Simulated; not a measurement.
# Pb2SrCl4, a composed functional: a self-consistent calculation at fixed positions

Program: an electronic-structure code (development build), plane waves with its own PAW datasets. The cell is a known structure type with other elements put in, at an estimated volume. It was generated, and needn't be a real material.

## Input

Lengths are in Å, energies in eV and positions fractional. Keys for the starting density, mixing and convergence are left out.

```yaml
crystal:
  lattice:
    - [0.0, 5.14703, 0.0]
    - [5.14703, 0.0, 0.0]
    - [2.573515, 2.573515, -8.258733]
  atoms:
    - { symbol: Pb, position: [0.357, 0.357, 0.286] }
    - { symbol: Pb, position: [0.643, 0.643, 0.714] }
    - { symbol: Sr, position: [0.0, 0.0, 0.0] }
    - { symbol: Cl, position: [0.149, 0.149, 0.702] }
    - { symbol: Cl, position: [0.851, 0.851, 0.298] }
    - { symbol: Cl, position: [0.5, 0.0, 0.0] }
    - { symbol: Cl, position: [0.0, 0.5, 0.0] }
kpoints:
  mp_grid: { grid: [2, 2, 1], shift: [0, 0, 0] }
magnetization:
  spin_polarized: false
scf:
  occupations: { method: cold, width: 0.1163 }
hamiltonian:
  pseudopotentials: { kind: paw }
  xc: { exchange: pbe, correlation: pbe, exx: { coeff: 0.106 } }
basis:
  ecutwfc: 420
```

## Result

The hybrid ran on the mesh above. Its free energy and density were then corrected to a 4×4×2 mesh, by adding the change that a PBE run showed between the two meshes.

- Free energy: -31683.4588 eV per cell, -4526.2084 eV per atom (its zero depends on the PAW datasets)
- Valence electrons: 66
- k-points at the start of the run: 3
- Spin: not polarised

Electrons near each atom are the smooth valence density's integral over a sphere (radii in Å: Pb 1.40, Sr 1.40, Cl 1.28). The spheres may overlap, only waves up to 11 Å⁻¹ are summed, and the values aren't ionic charges.

| Atom | Electrons |
|---|---|
| Pb 1 | 11.70 |
| Pb 2 | 11.70 |
| Sr 3 | 8.48 |
| Cl 4 | 6.24 |
| Cl 5 | 6.24 |
| Cl 6 | 6.31 |
| Cl 7 | 6.31 |

Long-wave Fourier components of the smooth valence density, as its integral over the cell times exp(-iG·r), in electrons:

| h k l | d, Å | Re | Im |
|---|---|---|---|
| 0 0 1 | 8.259 | 12.2 | 0.00 |
| 0 1 0 | 4.914 | 0.56 | 0.00 |
| 0 1 1 | 4.914 | 0.56 | 0.00 |
| 1 0 0 | 4.914 | 0.56 | 0.00 |
| 1 0 1 | 4.914 | 0.56 | 0.00 |
| 0 0 2 | 4.129 | -9.14 | 0.00 |
| 0 1 2 | 3.760 | 13.4 | 0.00 |
| 0 1 -1 | 3.760 | 13.4 | 0.00 |
| 1 0 2 | 3.760 | 13.4 | 0.00 |
| 1 0 -1 | 3.760 | 13.4 | 0.00 |
| 1 1 1 | 3.639 | 23.3 | 0.00 |
| 1 -1 0 | 3.639 | 23.3 | 0.00 |
| 1 1 0 | 3.330 | -8.88 | 0.00 |
| 1 1 2 | 3.330 | -8.87 | 0.00 |

This state isn't known to be the ground state.
